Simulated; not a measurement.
# N8, a composed functional: a self-consistent calculation at fixed positions

Program: an electronic-structure code (development build), plane waves with its own PAW datasets. The cell is strained, with displaced atoms. It was generated, and needn't be a real material.

## Input

Lengths are in Å, energies in eV and positions fractional. Keys for the starting density, mixing and convergence are left out.

```yaml
crystal:
  lattice:
    - [5.75448818, 0.04073885, -0.00704236]
    - [0.04073885, 5.70511229, 0.03235884]
    - [-0.00704236, 0.03235884, 5.6778778]
  atoms:
    - { symbol: "N", position: [0.04849871, 0.05686703, 0.06358884] }
    - { symbol: "N", position: [0.42662938, 0.95568883, 0.56665958] }
    - { symbol: "N", position: [0.55974866, 0.43762572, 0.96407871] }
    - { symbol: "N", position: [0.94674623, 0.550792, 0.4332353] }
    - { symbol: "N", position: [0.96467811, 0.92445988, 0.94288469] }
    - { symbol: "N", position: [0.56085366, 0.05313943, 0.44681579] }
    - { symbol: "N", position: [0.43540306, 0.56155877, 0.06449322] }
    - { symbol: "N", position: [0.03509181, 0.44728868, 0.56026934] }
kpoints:
  mp_grid: { grid: [2, 2, 2], shift: [0, 0, 0] }
magnetization:
  spin_polarized: false
scf:
  occupations: { method: fermi_dirac }
hamiltonian:
  pseudopotentials: { kind: paw }
  xc: { preset: r2scan0, exx: 0.31 }
total_charge: -2
basis:
  ecutwfc: 500
```

## Result

The hybrid ran on the mesh above. Its free energy and density were then corrected to a 3×3×3 mesh, by adding the change that an r2SCAN run showed between the two meshes.

- Free energy: -3069.6602 eV per cell, -383.7075 eV per atom (its zero depends on the PAW datasets)
- Valence electrons: 42
- k-points at the start of the run: 8
- Spin: not polarised

Electrons near each atom are the smooth valence density's integral over a sphere (radii in Å: N 1.02). The spheres may overlap, only waves up to 11 Å⁻¹ are summed, and the values aren't ionic charges.

| Atom | Electrons |
|---|---|
| N 1 | 5.49 |
| N 2 | 5.37 |
| N 3 | 5.43 |
| N 4 | 5.78 |
| N 5 | 5.49 |
| N 6 | 5.37 |
| N 7 | 5.43 |
| N 8 | 5.79 |

Long-wave Fourier components of the smooth valence density, as its integral over the cell times exp(-iG·r), in electrons:

| h k l | d, Å | Re | Im |
|---|---|---|---|
| 1 0 0 | 5.754 | 0.74 | -0.32 |
| 0 1 0 | 5.704 | 0.04 | 0.17 |
| 0 0 1 | 5.678 | 0.38 | -0.75 |
| 1 1 0 | 4.080 | 0.30 | -0.32 |
| 0 1 1 | 4.047 | -0.60 | 1.49 |
| 1 0 -1 | 4.047 | -0.43 | -0.64 |
| 1 0 1 | 4.036 | 0.27 | -0.28 |
| 1 -1 0 | 4.022 | -1.02 | -1.57 |
| 0 1 -1 | 4.001 | -0.38 | -0.28 |
| 1 1 1 | 3.323 | 23.1 | -0.14 |
| 1 1 -1 | 3.304 | 22.7 | 1.40 |
| 1 -1 -1 | 3.298 | 22.0 | 0.71 |
| 1 -1 1 | 3.267 | 23.3 | -0.88 |
| 2 0 0 | 2.877 | 19.3 | 0.62 |

This state isn't known to be the ground state.
